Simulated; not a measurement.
# Se2NdRb, PBE: a self-consistent calculation at fixed positions

Program: an electronic-structure code (development build), plane waves with its own PAW datasets. The cell is a known structure type with other elements put in, then strained and with its atoms displaced. It was generated, and needn't be a real material.

## Input

Lengths are in Å, energies in eV and positions fractional. Keys for the starting density, mixing and convergence are left out.

```yaml
crystal:
  lattice:
    - [1.925361, 3.658381, 0.073821]
    - [-2.126428, 3.774468, -0.041439]
    - [0.28218, -2.442716, 8.053742]
  atoms:
    - { symbol: Se, position: [0.244209, 0.212143, 0.682746] }
    - { symbol: Se, position: [0.794368, 0.831692, 0.277188] }
    - { symbol: Nd, position: [0.480197, 0.517845, 0.517799] }
    - { symbol: Rb, position: [0.9725, 0.930265, 0.973955] }
kpoints:
  mp_grid: { grid: [5, 5, 3], shift: [0.0, 0.0, 0.0] }
magnetization:
  spin_polarized: false
scf:
  occupations: { method: fermi_dirac }
  lower_state_search: "off"
hamiltonian:
  pseudopotentials: { kind: paw }
  xc: pbe
basis:
  ecutwfc: 420
```

## Result

- Free energy: -21540.7351 eV per cell, -5385.1838 eV per atom (its zero depends on the PAW datasets)
- Energy extrapolated to zero smearing: -21540.4199 eV per cell
- Valence electrons: 55
- k-points at the start of the run: 38
- Spin: not polarised

Electrons near each atom are the smooth valence density's integral over a sphere (radii in Å: Se 1.40, Nd 1.40, Rb 1.40). The spheres may overlap, only waves up to 11 Å⁻¹ are summed, and the values aren't ionic charges.

| Atom | Electrons |
|---|---|
| Se 1 | 15.25 |
| Se 2 | 15.03 |
| Nd 3 | 11.59 |
| Rb 4 | 7.51 |

Long-wave Fourier components of the smooth valence density, as its integral over the cell times exp(-iG·r), in electrons:

| h k l | d, Å | Re | Im |
|---|---|---|---|
| 0 0 1 | 8.055 | -13.3 | 1.45 |
| 0 0 2 | 4.027 | -6.82 | -5.48 |
| 1 1 -1 | 3.663 | -8.70 | 3.41 |
| 0 1 0 | 3.573 | 5.61 | 1.79 |
| 1 1 0 | 3.559 | -8.12 | 8.36 |
| 0 1 -1 | 3.526 | -10.6 | 7.62 |
| 1 0 0 | 3.460 | 0.98 | -0.59 |
| 1 0 -1 | 3.289 | -10.5 | 7.37 |
| 1 1 -2 | 3.147 | 30.7 | -8.17 |
| 1 0 1 | 3.080 | 30.9 | 1.62 |
| 0 1 1 | 3.056 | 27.4 | 0.74 |
| 0 1 -2 | 2.970 | 2.03 | -2.06 |
| 1 1 1 | 2.960 | 12.4 | 1.36 |
| 1 0 -2 | 2.751 | 6.25 | -5.75 |

This state isn't known to be the ground state.
